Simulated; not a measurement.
# Rb4Ag2S8Ta2, r2SCAN: a self-consistent calculation at fixed positions

Program: an electronic-structure code (development build), plane waves with its own PAW datasets. The cell matches entry 4027811 of the Crystallography Open Database, at 0.988 times its volume per atom.

## Input

Lengths are in Å, energies in eV and positions fractional. Keys for the starting density, mixing and convergence are left out.

```yaml
crystal:
  lattice:
    - [0.0, 6.75265037, 11.70260204]
    - [2.96449319, 0.0, 11.70260204]
    - [2.96449319, 6.75265037, 0.0]
  atoms:
    - { symbol: Rb, position: [0.55477, 0.55477, 0.19523] }
    - { symbol: Rb, position: [0.19523, 0.19523, 0.55477] }
    - { symbol: Rb, position: [0.44523, 0.44523, 0.80477] }
    - { symbol: Rb, position: [0.80477, 0.80477, 0.44523] }
    - { symbol: Ag, position: [0.875, 0.875, 0.875] }
    - { symbol: Ag, position: [0.125, 0.125, 0.125] }
    - { symbol: S, position: [0.25634, 0.88074, 0.79366] }
    - { symbol: S, position: [0.88074, 0.25634, 0.56926] }
    - { symbol: S, position: [0.56926, 0.79366, 0.88074] }
    - { symbol: S, position: [0.79366, 0.56926, 0.25634] }
    - { symbol: S, position: [0.74366, 0.11926, 0.20634] }
    - { symbol: S, position: [0.11926, 0.74366, 0.43074] }
    - { symbol: S, position: [0.43074, 0.20634, 0.11926] }
    - { symbol: S, position: [0.20634, 0.43074, 0.74366] }
    - { symbol: Ta, position: [0.375, 0.375, 0.375] }
    - { symbol: Ta, position: [0.625, 0.625, 0.625] }
kpoints:
  mp_grid: { grid: [4, 4, 4], shift: [0.0, 0.5, 0.5] }
magnetization:
  spin_polarized: false
scf:
  occupations: { method: fermi_dirac }
  lower_state_search: "off"
hamiltonian:
  pseudopotentials: { kind: paw }
  xc: r2scan
basis:
  ecutwfc: 500
```

## Result

- Free energy: -55474.6595 eV per cell, -3467.1662 eV per atom (its zero depends on the PAW datasets)
- Energy extrapolated to zero smearing: -55474.6595 eV per cell
- Valence electrons: 148
- k-points at the start of the run: 15
- Spin: not polarised

Electrons near each atom are the smooth valence density's integral over a sphere (radii in Å: Rb 1.40, Ag 1.40, S 1.32, Ta 1.40). The spheres may overlap, only waves up to 11 Å⁻¹ are summed, and the values aren't ionic charges.

| Atom | Electrons |
|---|---|
| Rb 1 | 7.45 |
| Rb 2 | 7.45 |
| Rb 3 | 7.45 |
| Rb 4 | 7.45 |
| Ag 5 | 18.14 |
| Ag 6 | 18.14 |
| S 7 | 5.44 |
| S 8 | 5.44 |
| S 9 | 5.44 |
| S 10 | 5.44 |
| S 11 | 5.44 |
| S 12 | 5.44 |
| S 13 | 5.44 |
| S 14 | 5.44 |
| Ta 15 | 11.58 |
| Ta 16 | 11.58 |

Long-wave Fourier components of the smooth valence density, as its integral over the cell times exp(-iG·r), in electrons:

| h k l | d, Å | Re | Im |
|---|---|---|---|
| 2 2 0 | 5.851 | -55.2 | 0.00 |
| 0 1 -1 | 5.849 | 46.2 | 0.00 |
| 2 1 1 | 5.849 | -46.2 | 0.00 |
| 0 0 1 | 5.288 | 1.50 | 0.00 |
| 0 1 0 | 5.288 | 1.50 | 0.00 |
| 1 0 0 | 5.288 | 1.50 | 0.00 |
| 1 1 1 | 5.288 | -1.50 | 0.00 |
| 1 1 -1 | 4.456 | 11.3 | 0.00 |
| 1 2 0 | 4.456 | -11.3 | 0.00 |
| 2 1 0 | 4.456 | -11.3 | 0.00 |
| 2 2 1 | 4.456 | -11.3 | 0.00 |
| 3 2 0 | 3.545 | -8.99 | 0.00 |
| 3 3 1 | 3.545 | 8.99 | 0.00 |
| 2 2 -1 | 3.545 | -8.99 | 0.00 |

This state isn't known to be the ground state.
